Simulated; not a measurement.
# Ti2Ge2Dy2, r2SCAN: a self-consistent calculation at fixed positions

Program: an electronic-structure code (development build), plane waves with its own PAW datasets. The cell is strained, with displaced atoms. It was generated, and needn't be a real material.

## Input

Lengths are in Å, energies in eV and positions fractional. Keys for the starting density, mixing and convergence are left out.

```yaml
crystal:
  lattice:
    - [3.905277, -0.034241, 0.020994]
    - [-0.034241, 3.99473, 0.024817]
    - [0.039583, 0.046792, 7.564575]
  atoms:
    - { symbol: Ti, position: [0.714772, 0.188082, 0.019162] }
    - { symbol: Ti, position: [0.209738, 0.70433, 0.994557] }
    - { symbol: Ge, position: [0.356521, 0.230011, 0.261773] }
    - { symbol: Ge, position: [0.659246, 0.755746, 0.71001] }
    - { symbol: Dy, position: [0.259398, 0.217762, 0.671621] }
    - { symbol: Dy, position: [0.753937, 0.732524, 0.34349] }
kpoints:
  mp_grid: { grid: [5, 5, 3], shift: [0.0, 0.0, 0.0] }
magnetization:
  spin_polarized: false
scf:
  occupations: { method: fermi_dirac }
  lower_state_search: standard
hamiltonian:
  pseudopotentials: { kind: paw }
  xc: r2scan
basis:
  ecutwfc: 500
```

## Result

- Free energy: -34843.0018 eV per cell, -5807.1670 eV per atom (its zero depends on the PAW datasets)
- Energy extrapolated to zero smearing: -34842.6790 eV per cell
- Valence electrons: 92
- k-points at the start of the run: 38
- Spin: not polarised

Electrons near each atom are the smooth valence density's integral over a sphere (radii in Å: Ti 1.40, Ge 1.40, Dy 1.40). The spheres may overlap, only waves up to 11 Å⁻¹ are summed, and the values aren't ionic charges.

| Atom | Electrons |
|---|---|
| Ti 1 | 11.03 |
| Ti 2 | 10.86 |
| Ge 3 | 13.45 |
| Ge 4 | 13.37 |
| Dy 5 | 18.07 |
| Dy 6 | 18.06 |

Long-wave Fourier components of the smooth valence density, as its integral over the cell times exp(-iG·r), in electrons:

| h k l | d, Å | Re | Im |
|---|---|---|---|
| 0 0 1 | 7.564 | -1.16 | -0.42 |
| 0 1 0 | 3.994 | 4.08 | 0.58 |
| 1 0 0 | 3.905 | -13.3 | 0.76 |
| 0 0 2 | 3.782 | -17.4 | -3.91 |
| 0 1 1 | 3.550 | 1.85 | -0.40 |
| 0 1 -1 | 3.514 | -1.62 | -5.15 |
| 1 0 1 | 3.485 | 10.6 | -2.44 |
| 1 0 -1 | 3.454 | -5.81 | -3.05 |
| 1 -1 0 | 2.817 | 24.2 | -4.69 |
| 1 1 0 | 2.768 | -28.2 | 4.72 |
| 0 1 2 | 2.764 | -18.2 | -0.64 |
| 1 0 2 | 2.731 | -3.16 | 5.07 |
| 0 1 -2 | 2.729 | 14.7 | 7.07 |
| 1 0 -2 | 2.702 | 23.9 | -0.75 |

This state isn't known to be the ground state.
